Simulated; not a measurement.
# SnH6K2O6, LDA: a self-consistent calculation at fixed positions

Program: an electronic-structure code (development build), plane waves with its own PAW datasets. The cell is strained, with displaced atoms. It was generated, and needn't be a real material.

## Input

Lengths are in Å, energies in eV and positions fractional. Keys for the starting density, mixing and convergence are left out.

```yaml
crystal:
  lattice:
    - [3.257662, 1.920806, 4.235766]
    - [-3.218192, 1.941043, 4.196595]
    - [0.037261, -3.735275, 4.160217]
  atoms:
    - { symbol: Sn, position: [0.999447, 0.002023, 0.012017] }
    - { symbol: H, position: [0.23658, 0.354967, 0.800892] }
    - { symbol: H, position: [0.809702, 0.242722, 0.351778] }
    - { symbol: H, position: [0.358707, 0.798663, 0.236435] }
    - { symbol: H, position: [0.763685, 0.647514, 0.194064] }
    - { symbol: H, position: [0.202743, 0.767847, 0.630407] }
    - { symbol: H, position: [0.643268, 0.203142, 0.762565] }
    - { symbol: K, position: [0.280768, 0.30189, 0.284322] }
    - { symbol: K, position: [0.702724, 0.717432, 0.718482] }
    - { symbol: O, position: [0.29596, 0.1753, 0.787068] }
    - { symbol: O, position: [0.795984, 0.290264, 0.172466] }
    - { symbol: O, position: [0.171321, 0.804433, 0.28962] }
    - { symbol: O, position: [0.68882, 0.826022, 0.209452] }
    - { symbol: O, position: [0.208025, 0.701767, 0.816493] }
    - { symbol: O, position: [0.819117, 0.207998, 0.689151] }
kpoints:
  mp_grid: { grid: [4, 4, 4], shift: [0.0, 0.0, 0.0] }
magnetization:
  spin_polarized: false
scf:
  occupations: { method: fermi_dirac }
  lower_state_search: "off"
hamiltonian:
  pseudopotentials: { kind: paw }
  xc: lda
basis:
  ecutwfc: 420
```

## Result

- Free energy: -12302.7534 eV per cell, -820.1836 eV per atom (its zero depends on the PAW datasets)
- Energy extrapolated to zero smearing: -12302.7534 eV per cell
- Valence electrons: 74
- k-points at the start of the run: 36
- Spin: not polarised

Electrons near each atom are the smooth valence density's integral over a sphere (radii in Å: Sn 1.40, H 0.66, K 1.40, O 0.95). The spheres may overlap, only waves up to 11 Å⁻¹ are summed, and the values aren't ionic charges.

| Atom | Electrons |
|---|---|
| Sn 1 | 12.95 |
| H 2 | 1.05 |
| H 3 | 1.04 |
| H 4 | 0.97 |
| H 5 | 1.05 |
| H 6 | 0.98 |
| H 7 | 1.10 |
| K 8 | 7.86 |
| K 9 | 7.86 |
| O 10 | 5.83 |
| O 11 | 5.89 |
| O 12 | 5.87 |
| O 13 | 5.82 |
| O 14 | 5.80 |
| O 15 | 5.82 |

Long-wave Fourier components of the smooth valence density, as its integral over the cell times exp(-iG·r), in electrons:

| h k l | d, Å | Re | Im |
|---|---|---|---|
| 1 0 0 | 5.161 | 11.7 | -0.19 |
| 0 1 0 | 5.144 | 12.4 | -0.16 |
| 0 0 1 | 5.128 | 11.9 | -0.78 |
| 1 1 0 | 4.253 | 8.70 | -0.53 |
| 1 0 1 | 4.201 | 8.16 | -1.46 |
| 1 1 1 | 4.197 | 11.5 | -1.17 |
| 0 1 1 | 4.145 | 8.01 | -0.41 |
| 0 1 -1 | 3.272 | 8.61 | 0.99 |
| 1 0 -1 | 3.253 | 8.37 | 1.15 |
| 1 -1 0 | 3.238 | 8.34 | 1.59 |
| 1 1 -1 | 2.776 | 5.48 | 0.56 |
| 2 1 1 | 2.769 | 4.46 | -1.71 |
| 1 -1 1 | 2.751 | 6.45 | -0.60 |
| 1 2 1 | 2.747 | 3.95 | -1.94 |

This state isn't known to be the ground state.
